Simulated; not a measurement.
# O8Ta2In2, LDA: a self-consistent calculation at fixed positions

Program: an electronic-structure code (development build), plane waves with its own PAW datasets. The cell matches entry 4329321 of the Crystallography Open Database, at 0.986 times its volume per atom.

## Input

Lengths are in Å, energies in eV and positions fractional. Keys for the starting density, mixing and convergence are left out.

```yaml
crystal:
  lattice:
    - [4.806994, 0.0, 0.0]
    - [0.0, 5.747325, 0.0]
    - [-0.127642, 0.0, 5.130728]
  atoms:
    - { symbol: O, position: [0.23977, 0.11908, 0.59863] }
    - { symbol: O, position: [0.76023, 0.11908, 0.90137] }
    - { symbol: O, position: [0.76023, 0.88092, 0.40137] }
    - { symbol: O, position: [0.23977, 0.88092, 0.09863] }
    - { symbol: O, position: [0.28482, 0.39701, 0.06319] }
    - { symbol: O, position: [0.71518, 0.39701, 0.43681] }
    - { symbol: O, position: [0.71518, 0.60299, 0.93681] }
    - { symbol: O, position: [0.28482, 0.60299, 0.56319] }
    - { symbol: Ta, position: [0.5, 0.67397, 0.25] }
    - { symbol: Ta, position: [0.5, 0.32603, 0.75] }
    - { symbol: In, position: [0.0, 0.17845, 0.25] }
    - { symbol: In, position: [0.0, 0.82155, 0.75] }
kpoints:
  mp_grid: { grid: [4, 3, 4], shift: [0.5, 0.5, 0.0] }
magnetization:
  spin_polarized: false
scf:
  occupations: { method: fermi_dirac, width: 0.1198 }
  lower_state_search: "off"
hamiltonian:
  pseudopotentials: { kind: paw }
  xc: lda
basis:
  ecutwfc: 420
```

## Result

- Free energy: -34730.4791 eV per cell, -2894.2066 eV per atom (its zero depends on the PAW datasets)
- Energy extrapolated to zero smearing: -34730.4791 eV per cell
- Valence electrons: 100
- k-points at the start of the run: 16
- Spin: not polarised

Electrons near each atom are the smooth valence density's integral over a sphere (radii in Å: O 0.95, Ta 1.40, In 1.40). The spheres may overlap, only waves up to 11 Å⁻¹ are summed, and the values aren't ionic charges.

| Atom | Electrons |
|---|---|
| O 1 | 5.76 |
| O 2 | 5.76 |
| O 3 | 5.76 |
| O 4 | 5.76 |
| O 5 | 5.77 |
| O 6 | 5.77 |
| O 7 | 5.77 |
| O 8 | 5.77 |
| Ta 9 | 12.07 |
| Ta 10 | 12.07 |
| In 11 | 11.70 |
| In 12 | 11.70 |

Long-wave Fourier components of the smooth valence density, as its integral over the cell times exp(-iG·r), in electrons:

| h k l | d, Å | Re | Im |
|---|---|---|---|
| 0 1 0 | 5.747 | -1.55 | 0.00 |
| 1 0 0 | 4.806 | -2.07 | 0.00 |
| 0 1 1 | 3.828 | 1.60 | 0.00 |
| 0 1 -1 | 3.828 | -1.60 | 0.00 |
| 1 1 0 | 3.687 | 19.1 | 0.00 |
| 1 -1 0 | 3.687 | 19.1 | 0.00 |
| 1 1 -1 | 3.021 | 23.8 | 0.00 |
| 1 -1 -1 | 3.021 | -23.8 | 0.00 |
| 1 1 1 | 2.967 | -23.0 | 0.00 |
| 1 -1 1 | 2.967 | 23.0 | 0.00 |
| 0 2 0 | 2.874 | -10.0 | 0.00 |
| 0 0 2 | 2.565 | -7.19 | 0.00 |
| 0 2 1 | 2.507 | -3.52 | 0.00 |
| 0 2 -1 | 2.507 | 3.52 | 0.00 |

This state isn't known to be the ground state.
